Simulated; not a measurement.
# Pd3Cm, a composed functional: a self-consistent calculation at fixed positions

Program: an electronic-structure code (development build), plane waves with its own PAW datasets. The cell is strained, with displaced atoms. It was generated, and needn't be a real material.

## Input

Lengths are in Å, energies in eV and positions fractional. Keys for the starting density, mixing and convergence are left out.

```yaml
crystal:
  lattice:
    - [4.30111, -0.077913, -0.080084]
    - [-0.077913, 4.146767, -0.049825]
    - [-0.080084, -0.049825, 4.296419]
  atoms:
    - { symbol: Pd, position: [0.995921, 0.528094, 0.543492] }
    - { symbol: Pd, position: [0.538468, 0.998599, 0.474239] }
    - { symbol: Pd, position: [0.485291, 0.485339, 0.005424] }
    - { symbol: Cm, position: [0.986262, 0.981604, 0.012975] }
kpoints:
  mp_grid: { grid: [4, 4, 4], shift: [0.5, 0.5, 0.5] }
magnetization:
  spin_polarized: false
scf:
  occupations: { method: fermi_dirac }
  lower_state_search: standard
hamiltonian:
  pseudopotentials: { kind: paw }
  xc: { exchange: r2scan, correlation: pbesol }
basis:
  ecutwfc: 500
```

## Result

- Free energy: -37195.5845 eV per cell, -9298.8961 eV per atom (its zero depends on the PAW datasets)
- Energy extrapolated to zero smearing: -37195.4615 eV per cell
- Valence electrons: 72
- k-points at the start of the run: 32
- Spin: not polarised

Electrons near each atom are the smooth valence density's integral over a sphere (radii in Å: Pd 1.40, Cm 1.40). The spheres may overlap, only waves up to 11 Å⁻¹ are summed, and the values aren't ionic charges.

| Atom | Electrons |
|---|---|
| Pd 1 | 17.30 |
| Pd 2 | 17.28 |
| Pd 3 | 17.27 |
| Cm 4 | 15.55 |

Long-wave Fourier components of the smooth valence density, as its integral over the cell times exp(-iG·r), in electrons:

| h k l | d, Å | Re | Im |
|---|---|---|---|
| 1 0 0 | 4.297 | -1.26 | 3.62 |
| 0 0 1 | 4.293 | -1.01 | 0.04 |
| 0 1 0 | 4.144 | -1.56 | 2.78 |
| 1 0 -1 | 3.096 | -2.52 | -8.12 |
| 1 -1 0 | 3.040 | -1.45 | 0.28 |
| 0 1 -1 | 3.019 | -2.08 | 3.36 |
| 1 0 1 | 2.981 | -1.73 | 1.31 |
| 0 1 1 | 2.946 | -3.07 | -7.35 |
| 1 1 0 | 2.928 | -2.04 | 8.40 |
| 1 -1 -1 | 2.491 | 35.3 | 1.30 |
| 1 -1 1 | 2.471 | 36.8 | -2.74 |
| 1 1 -1 | 2.469 | 35.5 | 1.67 |
| 1 1 1 | 2.372 | 34.1 | -2.25 |
| 2 0 0 | 2.148 | 29.7 | -0.82 |

This state isn't known to be the ground state.
